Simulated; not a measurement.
# Cl18Si6, a composed functional: a self-consistent calculation at fixed positions

Program: an electronic-structure code (development build), plane waves with its own PAW datasets. The cell is a slab in vacuum. It was generated, and needn't be a real material.

## Input

Lengths are in Å, energies in eV and positions fractional. Keys for the starting density, mixing and convergence are left out.

```yaml
crystal:
  lattice:
    - [10.025554, 0.0, 0.0]
    - [-0.087877, -7.093159, 0.0]
    - [0.0, 0.0, 26.13185651]
  atoms:
    - { symbol: Cl, position: [0.369674, 0.376299, 0.40280699] }
    - { symbol: Cl, position: [0.837282, 0.874025, 0.54062571] }
    - { symbol: Cl, position: [0.338538, 0.384086, 0.67268578] }
    - { symbol: Cl, position: [0.11739, 0.123522, 0.34102455] }
    - { symbol: Cl, position: [0.627651, 0.634729, 0.46949857] }
    - { symbol: Cl, position: [0.106608, 0.168963, 0.60497711] }
    - { symbol: Cl, position: [0.054381, 0.601175, 0.36641685] }
    - { symbol: Cl, position: [0.567572, 0.122574, 0.50840448] }
    - { symbol: Cl, position: [0.025851, 0.629027, 0.64040189] }
    - { symbol: Cl, position: [0.433625, 0.86241, 0.37335871] }
    - { symbol: Cl, position: [0.916283, 0.337739, 0.50330737] }
    - { symbol: Cl, position: [0.396687, 0.886135, 0.64682573] }
    - { symbol: Cl, position: [0.809038, 0.010274, 0.39702429] }
    - { symbol: Cl, position: [0.303419, 0.535202, 0.53713147] }
    - { symbol: Cl, position: [0.781557, 0.989029, 0.66645428] }
    - { symbol: Cl, position: [0.680393, 0.505717, 0.33889347] }
    - { symbol: Cl, position: [0.174064, 0.003083, 0.47210541] }
    - { symbol: Cl, position: [0.651857, 0.515817, 0.61049169] }
    - { symbol: Si, position: [0.198422, 0.435153, 0.32527348] }
    - { symbol: Si, position: [0.706205, 0.920691, 0.46077898] }
    - { symbol: Si, position: [0.193822, 0.452857, 0.60814495] }
    - { symbol: Si, position: [0.267021, 0.026995, 0.40176586] }
    - { symbol: Si, position: [0.76965, 0.562804, 0.53416617] }
    - { symbol: Si, position: [0.279598, 0.059325, 0.67472652] }
kpoints:
  mp_grid: { grid: [2, 3, 1], shift: [0.5, 0.0, 0.0] }
magnetization:
  spin_polarized: false
scf:
  occupations: { method: fermi_dirac }
  lower_state_search: "off"
hamiltonian:
  pseudopotentials: { kind: paw }
  xc: { exchange: pbe, correlation: pbe }
efield:
  axis: 3
  dipole_correction: true
  amplitude: 0.255
basis:
  ecutwfc: 420
```

## Result

- Free energy: -23256.6635 eV per cell, -969.0276 eV per atom (its zero depends on the PAW datasets)
- Energy extrapolated to zero smearing: -23256.3770 eV per cell
- Valence electrons: 150
- k-points at the start of the run: 3
- Spin: not polarised

Electrons near each atom are the smooth valence density's integral over a sphere (radii in Å: Cl 1.28, Si 1.40). The spheres may overlap, only waves up to 11 Å⁻¹ are summed, and the values aren't ionic charges.

| Atom | Electrons |
|---|---|
| Cl 1 | 6.07 |
| Cl 2 | 6.15 |
| Cl 3 | 6.21 |
| Cl 4 | 6.21 |
| Cl 5 | 6.26 |
| Cl 6 | 6.19 |
| Cl 7 | 6.20 |
| Cl 8 | 6.11 |
| Cl 9 | 6.10 |
| Cl 10 | 6.15 |
| Cl 11 | 6.14 |
| Cl 12 | 6.39 |
| Cl 13 | 6.21 |
| Cl 14 | 6.14 |
| Cl 15 | 6.02 |
| Cl 16 | 6.06 |
| Cl 17 | 6.23 |
| Cl 18 | 6.11 |
| Si 19 | 2.95 |
| Si 20 | 3.41 |
| Si 21 | 3.34 |
| Si 22 | 3.38 |
| Si 23 | 3.14 |
| Si 24 | 3.62 |

Long-wave Fourier components of the smooth valence density, as its integral over the cell times exp(-iG·r), in electrons:

| h k l | d, Å | Re | Im |
|---|---|---|---|
| 0 0 1 | 26.132 | -113 | 2.95 |
| 0 0 2 | 13.066 | 32.1 | -1.49 |
| 1 0 0 | 10.025 | 0.69 | -6.36 |
| 1 0 1 | 9.360 | 0.80 | -0.37 |
| 1 0 -1 | 9.360 | -1.06 | 1.07 |
| 0 0 3 | 8.711 | 27.8 | -2.87 |
| 1 0 2 | 7.954 | -1.08 | 9.27 |
| 1 0 -2 | 7.954 | -1.49 | 14.1 |
| 0 1 0 | 7.093 | -0.80 | -0.97 |
| 0 1 1 | 6.846 | -0.63 | 1.15 |
| 0 1 -1 | 6.846 | 0.50 | -1.19 |
| 1 0 3 | 6.575 | -0.03 | -10.6 |
| 1 0 -3 | 6.575 | 5.43 | -26.3 |
| 0 0 4 | 6.533 | -31.9 | 4.38 |

This state isn't known to be the ground state.
